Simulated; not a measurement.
# Pt2, r2SCAN: a self-consistent calculation at fixed positions

Program: an electronic-structure code (development build), plane waves with its own PAW datasets. The system is an isolated atom, molecule or cluster in a periodic box.

## Input

Lengths are in Å, energies in eV and positions fractional. Keys for the starting density, mixing and convergence are left out.

```yaml
crystal:
  lattice:
    - [11.640856, 0.0, 0.0]
    - [0.0, 12.182898, 0.0]
    - [0.0, 0.0, 13.282233]
  atoms:
    - { symbol: Pt, position: [0.611669, 0.555295, 0.523243] }
    - { symbol: Pt, position: [0.602266, 0.648486, 0.699268] }
kpoints:
  mp_grid: { grid: [1, 1, 1], shift: [0.0, 0.0, 0.0] }
magnetization:
  spin_polarized: false
scf:
  occupations: { method: fermi_dirac }
  lower_state_search: "off"
hamiltonian:
  pseudopotentials: { kind: paw }
  xc: r2scan
basis:
  ecutwfc: 500
```

## Result

- Free energy: -25064.7029 eV per cell, -12532.3514 eV per atom (its zero depends on the PAW datasets)
- Energy extrapolated to zero smearing: -25064.4625 eV per cell
- Valence electrons: 36
- k-points at the start of the run: 1
- Spin: not polarised

Electrons near each atom are the smooth valence density's integral over a sphere (radii in Å: Pt 1.40). The spheres may overlap, only waves up to 11 Å⁻¹ are summed, and the values aren't ionic charges.

| Atom | Electrons |
|---|---|
| Pt 1 | 16.56 |
| Pt 2 | 16.56 |

Long-wave Fourier components of the smooth valence density, as its integral over the cell times exp(-iG·r), in electrons:

| h k l | d, Å | Re | Im |
|---|---|---|---|
| 0 0 1 | 13.282 | -22.9 | 19.2 |
| 0 1 0 | 12.183 | -26.7 | 19.9 |
| 1 0 0 | 11.641 | -27.1 | 21.5 |
| 0 1 1 | 8.978 | 5.21 | -22.1 |
| 0 1 -1 | 8.978 | 32.6 | 1.92 |
| 1 0 1 | 8.755 | 5.80 | -28.7 |
| 1 0 -1 | 8.755 | 28.2 | 0.76 |
| 1 1 0 | 8.416 | 8.26 | -31.3 |
| 1 -1 0 | 8.416 | 31.8 | -1.01 |
| 1 1 1 | 7.109 | 9.61 | 20.4 |
| 1 1 -1 | 7.109 | -25.5 | 17.9 |
| 1 -1 1 | 7.109 | -23.6 | 21.1 |
| 1 -1 -1 | 7.109 | -16.6 | -13.1 |
| 0 0 2 | 6.641 | 2.54 | -14.6 |

This state isn't known to be the ground state.
